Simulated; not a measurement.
# CsMn2Ba2O8, PBE: a self-consistent calculation at fixed positions

Program: an electronic-structure code (development build), plane waves with its own PAW datasets. The cell is a crystal's, with a point defect. It was generated, and needn't be a real material.

## Input

Lengths are in Å, energies in eV and positions fractional. Keys for the starting density, mixing and convergence are left out.

```yaml
crystal:
  lattice:
    - [6.02923, 0.044543, -0.045443]
    - [-2.97604, 5.179351, 0.029332]
    - [-3.058636, 1.72116, 7.239644]
  atoms:
    - { symbol: Cs, position: [0.981671, 0.989311, 0.007471] }
    - { symbol: Mn, position: [0.426301, 0.58669, 0.223352] }
    - { symbol: Mn, position: [0.597737, 0.417409, 0.77486] }
    - { symbol: Ba, position: [0.204048, 0.808374, 0.599759] }
    - { symbol: Ba, position: [0.766397, 0.201733, 0.378797] }
    - { symbol: O, position: [0.705483, 0.747477, 0.681619] }
    - { symbol: O, position: [0.243178, 0.272594, 0.688175] }
    - { symbol: O, position: [0.719655, 0.264018, 0.685544] }
    - { symbol: O, position: [0.753399, 0.721358, 0.301506] }
    - { symbol: O, position: [0.273007, 0.258905, 0.31564] }
    - { symbol: O, position: [0.253284, 0.727717, 0.302318] }
    - { symbol: O, position: [0.325922, 0.661089, 0.989558] }
    - { symbol: O, position: [0.670967, 0.32833, 0.011089] }
kpoints:
  mp_grid: { grid: [4, 4, 3], shift: [0.0, 0.0, 0.0] }
magnetization:
  spin_polarized: false
scf:
  occupations: { method: fermi_dirac }
  lower_state_search: "off"
hamiltonian:
  pseudopotentials: { kind: paw }
  xc: pbe
basis:
  ecutwfc: 420
```

## Result

- Free energy: -29911.9514 eV per cell, -2300.9193 eV per atom (its zero depends on the PAW datasets)
- Energy extrapolated to zero smearing: -29911.7311 eV per cell
- Valence electrons: 107
- k-points at the start of the run: 26
- Spin: not polarised

Electrons near each atom are the smooth valence density's integral over a sphere (radii in Å: Cs 1.40, Mn 1.40, Ba 1.40, O 0.95). The spheres may overlap, only waves up to 11 Å⁻¹ are summed, and the values aren't ionic charges.

| Atom | Electrons |
|---|---|
| Cs 1 | 6.75 |
| Mn 2 | 16.64 |
| Mn 3 | 16.35 |
| Ba 4 | 7.33 |
| Ba 5 | 7.33 |
| O 6 | 5.63 |
| O 7 | 5.53 |
| O 8 | 5.54 |
| O 9 | 5.67 |
| O 10 | 5.63 |
| O 11 | 5.49 |
| O 12 | 5.59 |
| O 13 | 5.60 |

Long-wave Fourier components of the smooth valence density, as its integral over the cell times exp(-iG·r), in electrons:

| h k l | d, Å | Re | Im |
|---|---|---|---|
| 0 0 1 | 7.214 | -1.82 | -1.48 |
| 1 0 0 | 5.088 | -21.6 | 2.17 |
| 1 -1 -1 | 5.057 | -17.7 | 2.12 |
| 0 1 0 | 5.054 | -20.7 | 0.27 |
| 1 0 -1 | 4.746 | 10.4 | 1.23 |
| 0 1 1 | 4.693 | 9.67 | 0.84 |
| 1 -1 0 | 4.648 | 12.0 | -1.40 |
| 1 -1 -2 | 3.770 | -21.0 | 1.84 |
| 1 0 1 | 3.745 | -17.5 | 0.76 |
| 0 1 -1 | 3.744 | -19.7 | 0.21 |
| 0 0 2 | 3.607 | -27.0 | -1.60 |
| 1 0 -2 | 3.360 | 22.1 | -2.11 |
| 0 1 2 | 3.332 | 23.7 | -0.46 |
| 1 -1 1 | 3.298 | 21.1 | 0.44 |

This state isn't known to be the ground state.
